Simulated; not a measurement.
# F2O2Ba2Pd, PBE +U with spin-orbit coupling: a self-consistent calculation at fixed positions

Program: an electronic-structure code (development build), plane waves with its own PAW datasets. The cell is a crystal's, with a point defect. It was generated, and needn't be a real material.

## Input

Lengths are in Å, energies in eV and positions fractional. Keys for the starting density, mixing and convergence are left out.

```yaml
crystal:
  lattice:
    - [-0.0209, 4.233815, -0.013797]
    - [4.260449, -0.0209, -0.00162]
    - [2.122522, 2.129864, -7.060533]
  atoms:
    - { symbol: F, position: [0.695861, 0.214345, 0.498757] }
    - { symbol: O, position: [0.270705, 0.737733, 0.510822] }
    - { symbol: Ba, position: [0.327654, 0.369621, 0.236549] }
    - { symbol: Ba, position: [0.692347, 0.667351, 0.735881] }
    - { symbol: F, position: [0.494862, 0.995338, 0.028436] }
    - { symbol: O, position: [0.010868, 0.47673, 0.01267] }
    - { symbol: Pd, position: [0.006012, 0.058382, 0.97442], spin: 1, spin_axis: [0.27658, 0.27754, -0.92004] }
kpoints:
  mp_grid: { grid: [5, 5, 3], shift: [0.5, 0.5, 0.0] }
magnetization:
  noncollinear: true
  spin_orbit: true
scf:
  occupations: { method: gaussian, width: 0.0101 }
hamiltonian:
  pseudopotentials: { kind: paw_fr }
  xc: pbe
  hubbard:
    sites: [{ species: Pd, l: d, u_eff: 3.74 }]
    projectors: all-electron-ortho-atomic
basis:
  ecutwfc: 420
```

## Result

- Free energy: -21637.2590 eV per cell, -3091.0370 eV per atom (its zero depends on the PAW datasets)
- Energy extrapolated to zero smearing: -21637.2588 eV per cell
- Valence electrons: 64
- k-points at the start of the run: 75
- Spin: spinor wavefunctions
- Total spin moment of the cell: about (0.0, 0.0, 0.0) μB

Electrons near each atom are the smooth valence density's integral over a sphere (radii in Å: F 0.96, O 0.95, Ba 1.40, Pd 1.40). The spheres may overlap, only waves up to 11 Å⁻¹ are summed, and the values aren't ionic charges. The spin moments are the program's own, under a smooth weight round each atom that overlaps its neighbours', so an atom can show some of a neighbour's spin and they needn't add up to the total.

| Atom | Electrons | Spin moment (x, y, z), μB |
|---|---|---|
| F 1 | 6.67 | 0.04, 0.02, 0.00 |
| O 2 | 5.43 | 0.54, 0.31, 0.03 |
| Ba 3 | 7.43 | 0.00, 0.00, 0.00 |
| Ba 4 | 7.41 | 0.00, 0.00, 0.00 |
| F 5 | 6.73 | -0.10, -0.06, 0.00 |
| O 6 | 5.70 | -0.06, -0.04, 0.00 |
| Pd 7 | 17.45 | -0.46, -0.27, 0.00 |

Eigenvalues of the Hubbard occupation matrices (spin and orbital together):

- Pd 7 4d: 0.30 0.87 0.97 0.98 0.99 0.99 0.99 0.99 0.99 0.99

Long-wave Fourier components of the smooth valence density, as the integral over the cell of the density times exp(-iG·r), in electrons:

| h k l | d, Å | Re | Im |
|---|---|---|---|
| 0 0 1 | 7.053 | 15.9 | 1.30 |
| 0 1 1 | 4.079 | 4.43 | -3.05 |
| 0 1 0 | 4.077 | 8.57 | -5.68 |
| 1 0 1 | 4.062 | 6.50 | 0.90 |
| 1 0 0 | 4.048 | 5.88 | -0.15 |
| 0 0 2 | 3.526 | 24.7 | -0.84 |
| 0 1 2 | 3.158 | 18.8 | -2.90 |
| 1 0 2 | 3.156 | 10.7 | 5.39 |
| 0 1 -1 | 3.156 | 16.7 | -6.23 |
| 1 0 -1 | 3.136 | 19.8 | -5.30 |
| 1 -1 0 | 3.018 | -1.86 | 5.40 |
| 1 1 1 | 2.988 | -1.85 | -5.17 |
| 1 -1 1 | 2.779 | 10.9 | 7.02 |
| 1 -1 -1 | 2.770 | 9.57 | 1.49 |

This state isn't known to be the ground state.
